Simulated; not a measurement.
# C2NH7, a composed functional: a self-consistent calculation at fixed positions

Program: an electronic-structure code (development build), plane waves with its own PAW datasets. The system is an isolated atom, molecule or cluster in a periodic box.

## Input

Lengths are in Å, energies in eV and positions fractional. Keys for the starting density, mixing and convergence are left out.

```yaml
crystal:
  lattice:
    - [10.033137, 0.0, 0.0]
    - [0.0, 10.382582, 0.0]
    - [0.0, 0.0, 11.576819]
  atoms:
    - { symbol: C, position: [0.492675354, 0.468533534, 0.487322252] }
    - { symbol: C, position: [0.489863373, 0.532629132, 0.601141523] }
    - { symbol: "N", position: [0.548205537, 0.56336994, 0.399609036] }
    - { symbol: H, position: [0.391103268, 0.440659273, 0.46593125] }
    - { symbol: H, position: [0.555083393, 0.377939964, 0.490007992] }
    - { symbol: H, position: [0.585601806, 0.544203, 0.641363916] }
    - { symbol: H, position: [0.412554518, 0.49289004, 0.661047429] }
    - { symbol: H, position: [0.449850116, 0.622060036, 0.580562915] }
    - { symbol: H, position: [0.608896732, 0.47900176, 0.345875813] }
    - { symbol: H, position: [0.465676567, 0.567301615, 0.338952571] }
kpoints:
  mp_grid: { grid: [1, 1, 1], shift: [0.0, 0.0, 0.0] }
magnetization:
  spin_polarized: false
scf:
  occupations: { method: fermi_dirac }
  lower_state_search: "off"
hamiltonian:
  pseudopotentials: { kind: paw }
  xc: { exchange: r2scan, correlation: pbe }
basis:
  ecutwfc: 500
```

## Result

- Free energy: -1001.1324 eV per cell, -100.1132 eV per atom (its zero depends on the PAW datasets)
- Energy extrapolated to zero smearing: -1001.1324 eV per cell
- Valence electrons: 20
- k-points at the start of the run: 1
- Spin: not polarised

Electrons near each atom are the smooth valence density's integral over a sphere (radii in Å: C 1.06, N 1.02, H 0.66). The spheres may overlap, only waves up to 11 Å⁻¹ are summed, and the values aren't ionic charges.

| Atom | Electrons |
|---|---|
| C 1 | 4.69 |
| C 2 | 4.78 |
| N 3 | 5.15 |
| H 4 | 0.91 |
| H 5 | 0.86 |
| H 6 | 0.90 |
| H 7 | 0.85 |
| H 8 | 0.96 |
| H 9 | 0.69 |
| H 10 | 0.87 |

Long-wave Fourier components of the smooth valence density, as its integral over the cell times exp(-iG·r), in electrons:

| h k l | d, Å | Re | Im |
|---|---|---|---|
| 0 0 1 | 11.577 | -15.9 | -0.69 |
| 0 1 0 | 10.383 | -17.9 | 2.18 |
| 1 0 0 | 10.033 | -18.1 | 0.93 |
| 0 1 1 | 7.729 | 14.4 | -0.81 |
| 0 1 -1 | 7.729 | 13.9 | -1.86 |
| 1 0 1 | 7.582 | 15.9 | -0.06 |
| 1 0 -1 | 7.582 | 13.1 | -1.17 |
| 1 1 0 | 7.215 | 15.8 | -2.84 |
| 1 -1 0 | 7.215 | 16.7 | 1.25 |
| 1 1 1 | 6.123 | -14.1 | 1.66 |
| 1 1 -1 | 6.123 | -11.0 | 1.86 |
| 1 -1 1 | 6.123 | -14.2 | -1.48 |
| 1 -1 -1 | 6.123 | -12.3 | -0.05 |
| 0 0 2 | 5.788 | 6.80 | 1.20 |

This state isn't known to be the ground state.
